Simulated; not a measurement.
# Mg8Sb8Ba4, LDA: a self-consistent calculation at fixed positions

Program: an electronic-structure code (development build), plane waves with its own PAW datasets. The cell is strained, with displaced atoms. It was generated, and needn't be a real material.

## Input

Lengths are in Å, energies in eV and positions fractional. Keys for the starting density, mixing and convergence are left out.

```yaml
crystal:
  lattice:
    - [2.344529, 4.00572, -7.870952]
    - [-4.590561, 8.098141, 0.073219]
    - [2.379421, 4.169434, 7.964718]
  atoms:
    - { symbol: Mg, position: [0.357097, 0.167131, 0.972127] }
    - { symbol: Mg, position: [0.370569, 0.684054, 0.990925] }
    - { symbol: Mg, position: [0.844979, 0.125474, 0.46968] }
    - { symbol: Mg, position: [0.843552, 0.668261, 0.515005] }
    - { symbol: Mg, position: [0.110429, 0.34533, 0.484592] }
    - { symbol: Mg, position: [0.131084, 0.866755, 0.515416] }
    - { symbol: Mg, position: [0.660801, 0.32349, 0.005827] }
    - { symbol: Mg, position: [0.646601, 0.857235, 0.972637] }
    - { symbol: Sb, position: [0.0222, 0.187069, 0.287984] }
    - { symbol: Sb, position: [0.091194, 0.638584, 0.314025] }
    - { symbol: Sb, position: [0.471273, 0.188236, 0.768701] }
    - { symbol: Sb, position: [0.575837, 0.683805, 0.833341] }
    - { symbol: Sb, position: [0.472774, 0.352664, 0.194143] }
    - { symbol: Sb, position: [0.44315, 0.85373, 0.196548] }
    - { symbol: Sb, position: [0.929894, 0.391232, 0.634151] }
    - { symbol: Sb, position: [0.97299, 0.76937, 0.695458] }
    - { symbol: Ba, position: [0.015404, 0.971467, 0.01256] }
    - { symbol: Ba, position: [0.01781, 0.468488, 0.017833] }
    - { symbol: Ba, position: [0.491595, 0.987888, 0.490326] }
    - { symbol: Ba, position: [0.515288, 0.448711, 0.538565] }
kpoints:
  mp_grid: { grid: [3, 3, 3], shift: [0.5, 0.5, 0.0] }
magnetization:
  spin_polarized: false
scf:
  occupations: { method: fermi_dirac }
  lower_state_search: "off"
hamiltonian:
  pseudopotentials: { kind: paw }
  xc: lda
basis:
  ecutwfc: 420
```

## Result

- Free energy: -89026.5963 eV per cell, -4451.3298 eV per atom (its zero depends on the PAW datasets)
- Energy extrapolated to zero smearing: -89026.5914 eV per cell
- Valence electrons: 240
- k-points at the start of the run: 14
- Spin: not polarised

Electrons near each atom are the smooth valence density's integral over a sphere (radii in Å: Mg 1.40, Sb 1.40, Ba 1.40). The spheres may overlap, only waves up to 11 Å⁻¹ are summed, and the values aren't ionic charges.

| Atom | Electrons |
|---|---|
| Mg 1 | 9.00 |
| Mg 2 | 8.92 |
| Mg 3 | 8.89 |
| Mg 4 | 9.68 |
| Mg 5 | 9.19 |
| Mg 6 | 8.90 |
| Mg 7 | 8.91 |
| Mg 8 | 9.12 |
| Sb 9 | 13.42 |
| Sb 10 | 13.29 |
| Sb 11 | 13.44 |
| Sb 12 | 13.38 |
| Sb 13 | 13.28 |
| Sb 14 | 13.32 |
| Sb 15 | 13.41 |
| Sb 16 | 13.47 |
| Ba 17 | 7.39 |
| Ba 18 | 7.44 |
| Ba 19 | 7.41 |
| Ba 20 | 7.45 |

Long-wave Fourier components of the smooth valence density, as its integral over the cell times exp(-iG·r), in electrons:

| h k l | d, Å | Re | Im |
|---|---|---|---|
| 0 1 0 | 8.026 | -7.14 | 0.61 |
| 1 0 -1 | 7.917 | -26.8 | 2.48 |
| 0 1 1 | 7.297 | -5.09 | 0.97 |
| 0 0 1 | 7.281 | -4.48 | -0.79 |
| 1 0 0 | 7.199 | 0.01 | -1.95 |
| 1 1 0 | 7.176 | -11.2 | -1.23 |
| 1 -1 -1 | 5.655 | -13.7 | -4.45 |
| 1 1 -1 | 5.618 | 8.04 | 12.2 |
| 1 1 1 | 4.720 | -1.39 | -21.1 |
| 0 2 1 | 4.484 | -3.85 | -9.01 |
| 0 1 -1 | 4.473 | 14.0 | 7.14 |
| 1 -1 -2 | 4.470 | 20.2 | 0.16 |
| 1 -1 0 | 4.463 | -8.66 | -8.08 |
| 1 0 -2 | 4.457 | 4.56 | 15.7 |

This state isn't known to be the ground state.
